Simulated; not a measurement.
# CoLaO3, a composed functional: a self-consistent calculation at fixed positions

Program: an electronic-structure code (development build), plane waves with its own PAW datasets. The cell is a known structure type with other elements put in, at an estimated volume. It was generated, and needn't be a real material.

## Input

Lengths are in Å, energies in eV and positions fractional. Keys for the starting density, mixing and convergence are left out.

```yaml
crystal:
  lattice:
    - [3.804129, 0.0, 0.0]
    - [0.0, 3.804129, 0.0]
    - [0.0, 0.0, 3.804129]
  atoms:
    - { symbol: Co, position: [0.5, 0.5, 0.5] }
    - { symbol: La, position: [0.0, 0.0, 0.0] }
    - { symbol: O, position: [0.5, 0.5, 0.0] }
    - { symbol: O, position: [0.0, 0.5, 0.5] }
    - { symbol: O, position: [0.5, 0.0, 0.5] }
kpoints:
  mp_grid: { grid: [3, 3, 3], shift: [0, 0, 0] }
magnetization:
  spin_polarized: false
scf:
  occupations: { method: gaussian, width: 0.0127 }
hamiltonian:
  pseudopotentials: { kind: paw }
  xc:
    exchange: hjs_pbesol
    correlation: pbesol
    exx: { coeff: 0.301, omega: 0.253 }
basis:
  ecutwfc: 420
```

## Result

The hybrid ran on the mesh above. Its free energy and density were then corrected to a 5×5×5 mesh, by adding the change that a PBEsol run showed between the two meshes.

- Free energy: -12991.1210 eV per cell, -2598.2242 eV per atom (its zero depends on the PAW datasets)
- Valence electrons: 46
- k-points at the start of the run: 4
- Spin: not polarised

Electrons near each atom are the smooth valence density's integral over a sphere (radii in Å: Co 1.39, La 1.40, O 0.95). The spheres may overlap, only waves up to 11 Å⁻¹ are summed, and the values aren't ionic charges.

| Atom | Electrons |
|---|---|
| Co 1 | 17.91 |
| La 2 | 8.09 |
| O 3 | 5.76 |
| O 4 | 5.76 |
| O 5 | 5.76 |

Long-wave Fourier components of the smooth valence density, as its integral over the cell times exp(-iG·r), in electrons:

| h k l | d, Å | Re | Im |
|---|---|---|---|
| 0 0 1 | 3.804 | -13.2 | 0.00 |
| 0 1 0 | 3.804 | -13.2 | 0.00 |
| 1 0 0 | 3.804 | -13.2 | 0.00 |
| 0 1 1 | 2.690 | 10.7 | 0.00 |
| 0 1 -1 | 2.690 | 10.7 | 0.00 |
| 1 0 1 | 2.690 | 10.7 | 0.00 |
| 1 0 -1 | 2.690 | 10.7 | 0.00 |
| 1 1 0 | 2.690 | 10.7 | 0.00 |
| 1 -1 0 | 2.690 | 10.7 | 0.00 |
| 1 1 1 | 2.196 | 1.99 | 0.00 |
| 1 1 -1 | 2.196 | 1.99 | 0.00 |
| 1 -1 1 | 2.196 | 1.99 | 0.00 |
| 1 -1 -1 | 2.196 | 1.99 | 0.00 |
| 0 0 2 | 1.902 | 18.6 | 0.00 |

This state isn't known to be the ground state.
